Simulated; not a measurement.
# NaZn4As3, PBE: a self-consistent calculation at fixed positions

Program: an electronic-structure code (development build), plane waves with its own PAW datasets. The cell is a known structure type with other elements put in, then strained and with its atoms displaced. It was generated, and needn't be a real material.

## Input

Lengths are in Å, energies in eV and positions fractional. Keys for the starting density, mixing and convergence are left out.

```yaml
crystal:
  lattice:
    - [2.066457, 3.632418, 0.02096]
    - [-2.093744, 3.648172, 0.047419]
    - [-0.060414, -2.32315, 10.902603]
  atoms:
    - { symbol: Na, position: [0.435776, 0.56871, 0.508127] }
    - { symbol: Zn, position: [0.107182, 0.130854, 0.29157] }
    - { symbol: Zn, position: [0.939142, 0.916834, 0.724619] }
    - { symbol: Zn, position: [0.359956, 0.242746, 0.900212] }
    - { symbol: Zn, position: [0.68962, 0.747067, 0.125184] }
    - { symbol: As, position: [0.218331, 0.192434, 0.684658] }
    - { symbol: As, position: [0.716541, 0.846845, 0.316917] }
    - { symbol: As, position: [0.033697, 0.009353, 0.00198] }
kpoints:
  mp_grid: { grid: [5, 5, 2], shift: [0.5, 0.5, 0.0] }
magnetization:
  spin_polarized: false
scf:
  occupations: { method: fermi_dirac }
  lower_state_search: "off"
hamiltonian:
  pseudopotentials: { kind: paw }
  xc: pbe
basis:
  ecutwfc: 420
```

## Result

- Free energy: -29331.4264 eV per cell, -3666.4283 eV per atom (its zero depends on the PAW datasets)
- Energy extrapolated to zero smearing: -29331.4221 eV per cell
- Valence electrons: 102
- k-points at the start of the run: 26
- Spin: not polarised

Electrons near each atom are the smooth valence density's integral over a sphere (radii in Å: Na 1.40, Zn 1.40, As 1.40). The spheres may overlap, only waves up to 11 Å⁻¹ are summed, and the values aren't ionic charges.

| Atom | Electrons |
|---|---|
| Na 1 | 8.26 |
| Zn 2 | 11.43 |
| Zn 3 | 11.42 |
| Zn 4 | 11.28 |
| Zn 5 | 11.46 |
| As 6 | 14.39 |
| As 7 | 14.56 |
| As 8 | 14.07 |

Long-wave Fourier components of the smooth valence density, as its integral over the cell times exp(-iG·r), in electrons:

| h k l | d, Å | Re | Im |
|---|---|---|---|
| 0 0 1 | 10.923 | 6.88 | -0.81 |
| 0 0 2 | 5.462 | -12.6 | 0.43 |
| 0 0 3 | 3.641 | 27.2 | 0.99 |
| 1 1 -1 | 3.610 | 11.1 | -6.59 |
| 0 1 0 | 3.609 | 29.7 | -1.12 |
| 1 0 0 | 3.578 | 10.7 | -6.01 |
| 1 1 0 | 3.567 | -11.4 | -4.81 |
| 0 1 -1 | 3.523 | -7.96 | -2.63 |
| 1 0 -1 | 3.518 | -14.2 | -2.58 |
| 0 1 1 | 3.339 | 28.4 | -3.56 |
| 1 1 -2 | 3.303 | 31.3 | 2.42 |
| 1 0 1 | 3.294 | 27.5 | 5.52 |
| 1 1 1 | 3.208 | -13.1 | 8.14 |
| 1 0 -2 | 3.158 | -13.7 | -1.27 |

This state isn't known to be the ground state.
